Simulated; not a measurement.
# Ni2Cr4Ba2, LDA: a self-consistent calculation at fixed positions

Program: an electronic-structure code (development build), plane waves with its own PAW datasets. The cell is a known structure type with other elements put in, at an estimated volume. It was generated, and needn't be a real material.

## Input

Lengths are in Å, energies in eV and positions fractional. Keys for the starting density, mixing and convergence are left out.

```yaml
crystal:
  lattice:
    - [2.9840652, 4.79116868, 0.0]
    - [2.9840652, -4.79116868, 0.0]
    - [0.0, 0.0, -4.92657086]
  atoms:
    - { symbol: Ni, position: [0.0, 0.0, 0.0], spin: 2, spin_axis: [0.23643, 0.37961, -0.89443] }
    - { symbol: Ni, position: [0.0, 0.0, 0.5], spin: 2, spin_axis: [0.23643, 0.37961, 0.89443] }
    - { symbol: Cr, position: [0.333, 0.167, 0.75], spin: 3, spin_axis: [0.23643, 0.37961, -0.89443] }
    - { symbol: Cr, position: [0.667, 0.833, 0.25], spin: 3, spin_axis: [0.23643, 0.37961, 0.89443] }
    - { symbol: Cr, position: [0.167, 0.333, 0.25], spin: 3, spin_axis: [0.23643, 0.37961, -0.89443] }
    - { symbol: Cr, position: [0.833, 0.667, 0.75], spin: 3, spin_axis: [0.23643, 0.37961, 0.89443] }
    - { symbol: Ba, position: [0.344, 0.656, 0.75] }
    - { symbol: Ba, position: [0.656, 0.344, 0.25] }
kpoints:
  mp_grid: { grid: [4, 4, 4], shift: [0.0, 0.0, 0.5] }
magnetization:
  noncollinear: true
  spin_orbit: false
scf:
  occupations: { method: fermi_dirac, width: 0.0378 }
hamiltonian:
  pseudopotentials: { kind: paw }
  xc: lda
basis:
  ecutwfc: 420
```

## Result

- Free energy: -36385.0916 eV per cell, -4548.1364 eV per atom (its zero depends on the PAW datasets)
- Energy extrapolated to zero smearing: -36385.0702 eV per cell
- Valence electrons: 112
- k-points at the start of the run: 64 (the crystal's symmetry wasn't imposed)
- Spin: spinor wavefunctions
- Total spin moment of the cell: about (0.0, 0.0, 0.0) μB

Electrons near each atom are the smooth valence density's integral over a sphere (radii in Å: Ni 1.38, Cr 1.40, Ba 1.40). The spheres may overlap, only waves up to 11 Å⁻¹ are summed, and the values aren't ionic charges. The spin moments are the program's own, under a smooth weight round each atom that overlaps its neighbours', so an atom can show some of a neighbour's spin and they needn't add up to the total.

| Atom | Electrons | Spin moment (x, y, z), μB |
|---|---|---|
| Ni 1 | 18.79 | 0.00, 0.00, 0.00 |
| Ni 2 | 18.79 | 0.00, 0.00, 0.00 |
| Cr 3 | 13.90 | 1.30, 2.09, 0.00 |
| Cr 4 | 13.90 | 1.30, 2.09, 0.00 |
| Cr 5 | 13.90 | -1.30, -2.09, 0.00 |
| Cr 6 | 13.90 | -1.30, -2.09, 0.00 |
| Ba 7 | 7.69 | 0.00, 0.00, 0.00 |
| Ba 8 | 7.69 | 0.00, 0.00, 0.00 |

Long-wave Fourier components of the smooth valence density, as its integral over the cell times exp(-iG·r), in electrons:

| h k l | d, Å | Re | Im |
|---|---|---|---|
| 0 1 0 | 5.066 | 25.0 | 0.00 |
| 1 0 0 | 5.066 | 25.0 | 0.00 |
| 1 -1 0 | 4.791 | 51.0 | 0.00 |
| 0 1 1 | 3.532 | -7.36 | 0.00 |
| 0 1 -1 | 3.532 | 7.36 | 0.00 |
| 1 0 1 | 3.532 | 7.36 | 0.00 |
| 1 0 -1 | 3.532 | -7.36 | 0.00 |
| 1 -1 1 | 3.435 | 27.3 | 0.00 |
| 1 -1 -1 | 3.435 | -27.3 | 0.00 |
| 1 1 0 | 2.984 | -3.36 | 0.00 |
| 1 -2 0 | 2.816 | 32.0 | 0.00 |
| 2 -1 0 | 2.816 | 32.0 | 0.00 |
| 0 2 0 | 2.533 | 6.05 | 0.00 |
| 2 0 0 | 2.533 | 6.05 | 0.00 |

This state isn't known to be the ground state.
